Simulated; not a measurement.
# Pd4F2, PBE: a self-consistent calculation at fixed positions

Program: an electronic-structure code (development build), plane waves with its own PAW datasets. The cell is a known structure type with other elements put in, at an estimated volume. It was generated, and needn't be a real material.

## Input

Lengths are in Å, energies in eV and positions fractional. Keys for the starting density, mixing and convergence are left out.

```yaml
crystal:
  lattice:
    - [0.0, 3.299125, 3.299125]
    - [3.299125, 0.0, 3.299125]
    - [3.299125, 3.299125, 0.0]
  atoms:
    - { symbol: Pd, position: [0.625, 0.625, 0.625] }
    - { symbol: Pd, position: [0.125, 0.625, 0.625] }
    - { symbol: Pd, position: [0.625, 0.625, 0.125] }
    - { symbol: Pd, position: [0.625, 0.125, 0.625] }
    - { symbol: F, position: [0.0, 0.0, 0.0] }
    - { symbol: F, position: [0.25, 0.25, 0.25] }
kpoints:
  mp_grid: { grid: [5, 5, 5], shift: [0.0, 0.0, 0.0] }
magnetization:
  spin_polarized: false
scf:
  occupations: { method: fermi_dirac }
  lower_state_search: "off"
hamiltonian:
  pseudopotentials: { kind: paw }
  xc: pbe
basis:
  ecutwfc: 420
```

## Result

- Free energy: -29496.8896 eV per cell, -4916.1483 eV per atom (its zero depends on the PAW datasets)
- Energy extrapolated to zero smearing: -29496.8280 eV per cell
- Valence electrons: 86
- k-points at the start of the run: 10
- Spin: not polarised

Electrons near each atom are the smooth valence density's integral over a sphere (radii in Å: Pd 1.40, F 0.96). The spheres may overlap, only waves up to 11 Å⁻¹ are summed, and the values aren't ionic charges.

| Atom | Electrons |
|---|---|
| Pd 1 | 18.07 |
| Pd 2 | 18.07 |
| Pd 3 | 18.07 |
| Pd 4 | 18.07 |
| F 5 | 6.58 |
| F 6 | 6.58 |

Long-wave Fourier components of the smooth valence density, as its integral over the cell times exp(-iG·r), in electrons:

| h k l | d, Å | Re | Im |
|---|---|---|---|
| 0 0 1 | 3.809 | -13.1 | 13.1 |
| 0 1 0 | 3.809 | -13.1 | 13.1 |
| 1 0 0 | 3.809 | -13.1 | 13.1 |
| 1 1 1 | 3.809 | -13.1 | -13.1 |
| 0 1 -1 | 2.333 | 9.23 | 0.00 |
| 1 0 -1 | 2.333 | 9.23 | 0.00 |
| 1 1 2 | 2.333 | 9.23 | 0.00 |
| 1 2 1 | 2.333 | 9.23 | 0.00 |
| 1 -1 0 | 2.333 | 9.23 | 0.00 |
| 2 1 1 | 2.333 | 9.23 | 0.00 |
| 0 1 2 | 1.989 | 14.4 | 14.4 |
| 0 2 1 | 1.989 | 14.4 | 14.4 |
| 1 0 2 | 1.989 | 14.4 | 14.4 |
| 1 2 2 | 1.989 | 14.4 | -14.4 |

This state isn't known to be the ground state.
